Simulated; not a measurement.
# H2Br2, PBE: a self-consistent calculation at fixed positions

Program: an electronic-structure code (development build), plane waves with its own PAW datasets. The cell is strained, with displaced atoms. It was generated, and needn't be a real material.

## Input

Lengths are in Å, energies in eV and positions fractional. Keys for the starting density, mixing and convergence are left out.

```yaml
crystal:
  lattice:
    - [-5.742544, 2.616199, 3.021767]
    - [2.737435, 0.035391, 2.743598]
    - [2.933584, 2.896747, -0.146792]
  atoms:
    - { symbol: H, position: [0.991125, 0.991161, 0.011655] }
    - { symbol: H, position: [0.499005, 0.482789, 0.505143] }
    - { symbol: Br, position: [0.24353, 0.733793, 0.758222] }
    - { symbol: Br, position: [0.753288, 0.265321, 0.236804] }
kpoints:
  mp_grid: { grid: [3, 5, 5], shift: [0.0, 0.5, 0.0] }
magnetization:
  spin_polarized: false
scf:
  occupations: { method: fermi_dirac }
  lower_state_search: "off"
hamiltonian:
  pseudopotentials: { kind: paw }
  xc: pbe
basis:
  ecutwfc: 420
```

## Result

- Free energy: -5593.4496 eV per cell, -1398.3624 eV per atom (its zero depends on the PAW datasets)
- Energy extrapolated to zero smearing: -5593.4222 eV per cell
- Valence electrons: 16
- k-points at the start of the run: 38
- Spin: not polarised

Electrons near each atom are the smooth valence density's integral over a sphere (radii in Å: H 0.66, Br 1.40). The spheres may overlap, only waves up to 11 Å⁻¹ are summed, and the values aren't ionic charges.

| Atom | Electrons |
|---|---|
| H 1 | 0.33 |
| H 2 | 0.34 |
| Br 3 | 5.78 |
| Br 4 | 5.78 |

Long-wave Fourier components of the smooth valence density, as its integral over the cell times exp(-iG·r), in electrons:

| h k l | d, Å | Re | Im |
|---|---|---|---|
| 1 0 0 | 6.532 | 0.35 | 0.04 |
| 0 0 1 | 3.502 | 0.49 | -0.01 |
| 1 0 -1 | 3.458 | -5.91 | 0.15 |
| 1 -1 -1 | 3.398 | 0.00 | 0.08 |
| 0 1 0 | 3.364 | -0.67 | -0.02 |
| 2 0 0 | 3.266 | -5.41 | -0.06 |
| 0 1 1 | 3.220 | -5.29 | -0.09 |
| 1 -1 0 | 3.164 | -5.11 | -0.10 |
| 2 -1 -1 | 2.844 | 5.82 | 0.04 |
| 1 1 0 | 2.843 | 5.79 | 0.17 |
| 1 0 1 | 2.814 | 5.71 | 0.10 |
| 2 0 -1 | 2.746 | -0.61 | 0.06 |
| 1 1 1 | 2.556 | -0.24 | -0.02 |
| 2 -1 0 | 2.513 | 0.15 | 0.06 |

This state isn't known to be the ground state.
